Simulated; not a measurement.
# K2OsCl6, a composed functional: a self-consistent calculation at fixed positions

Program: an electronic-structure code (development build), plane waves with its own PAW datasets. The cell is a known structure type with other elements put in, then strained and with its atoms displaced. It was generated, and needn't be a real material.

## Input

Lengths are in Å, energies in eV and positions fractional. Keys for the starting density, mixing and convergence are left out.

```yaml
crystal:
  lattice:
    - [0.016686, 5.052966, 5.021802]
    - [5.090197, -0.020293, 5.058781]
    - [5.05947, 5.059218, 0.010435]
  atoms:
    - { symbol: K, position: [0.275701, 0.244431, 0.219125] }
    - { symbol: K, position: [0.770314, 0.766505, 0.772778] }
    - { symbol: Os, position: [0.052589, 0.944821, 0.013163] }
    - { symbol: Cl, position: [0.770846, 0.231401, 0.271147] }
    - { symbol: Cl, position: [0.222358, 0.776179, 0.226206] }
    - { symbol: Cl, position: [0.246781, 0.734151, 0.793476] }
    - { symbol: Cl, position: [0.7365, 0.258121, 0.779974] }
    - { symbol: Cl, position: [0.197929, 0.24052, 0.815208] }
    - { symbol: Cl, position: [0.806616, 0.727761, 0.228153] }
kpoints:
  mp_grid: { grid: [2, 2, 2], shift: [0, 0, 0] }
magnetization:
  spin_polarized: false
scf:
  occupations: { method: fermi_dirac }
hamiltonian:
  pseudopotentials: { kind: paw }
  xc: { preset: r2scan0, exx: 0.168 }
basis:
  ecutwfc: 500
```

## Result

The hybrid ran on the mesh above. Its free energy and density were then corrected to a 3×3×3 mesh, by adding the change that an r2SCAN run showed between the two meshes.

- Free energy: -20989.3873 eV per cell, -2332.1541 eV per atom (its zero depends on the PAW datasets)
- Valence electrons: 76
- k-points at the start of the run: 8
- Spin: not polarised

Electrons near each atom are the smooth valence density's integral over a sphere (radii in Å: K 1.40, Os 1.40, Cl 1.28). The spheres may overlap, only waves up to 11 Å⁻¹ are summed, and the values aren't ionic charges.

| Atom | Electrons |
|---|---|
| K 1 | 7.79 |
| K 2 | 7.78 |
| Os 3 | 15.26 |
| Cl 4 | 6.17 |
| Cl 5 | 6.68 |
| Cl 6 | 6.37 |
| Cl 7 | 6.18 |
| Cl 8 | 6.28 |
| Cl 9 | 6.26 |

Long-wave Fourier components of the smooth valence density, as the integral over the cell of the density times exp(-iG·r), in electrons:

| h k l | d, Å | Re | Im |
|---|---|---|---|
| 0 1 0 | 5.872 | 13.9 | 3.98 |
| 1 1 1 | 5.841 | 12.3 | -0.29 |
| 0 0 1 | 5.824 | 21.7 | -1.62 |
| 1 0 0 | 5.815 | 17.7 | -3.97 |
| 0 1 1 | 5.066 | 9.04 | 2.72 |
| 1 0 1 | 5.066 | 8.95 | -9.21 |
| 1 1 0 | 5.035 | 10.6 | 2.63 |
| 1 2 1 | 3.588 | 11.9 | -0.10 |
| 1 -1 0 | 3.587 | 10.5 | -9.45 |
| 0 1 -1 | 3.581 | 12.4 | 5.10 |
| 1 1 2 | 3.578 | 12.7 | -1.29 |
| 2 1 1 | 3.562 | 12.3 | -9.72 |
| 1 0 -1 | 3.555 | 14.3 | -5.32 |
| 0 2 1 | 3.065 | 0.80 | 5.25 |

This state isn't known to be the ground state.
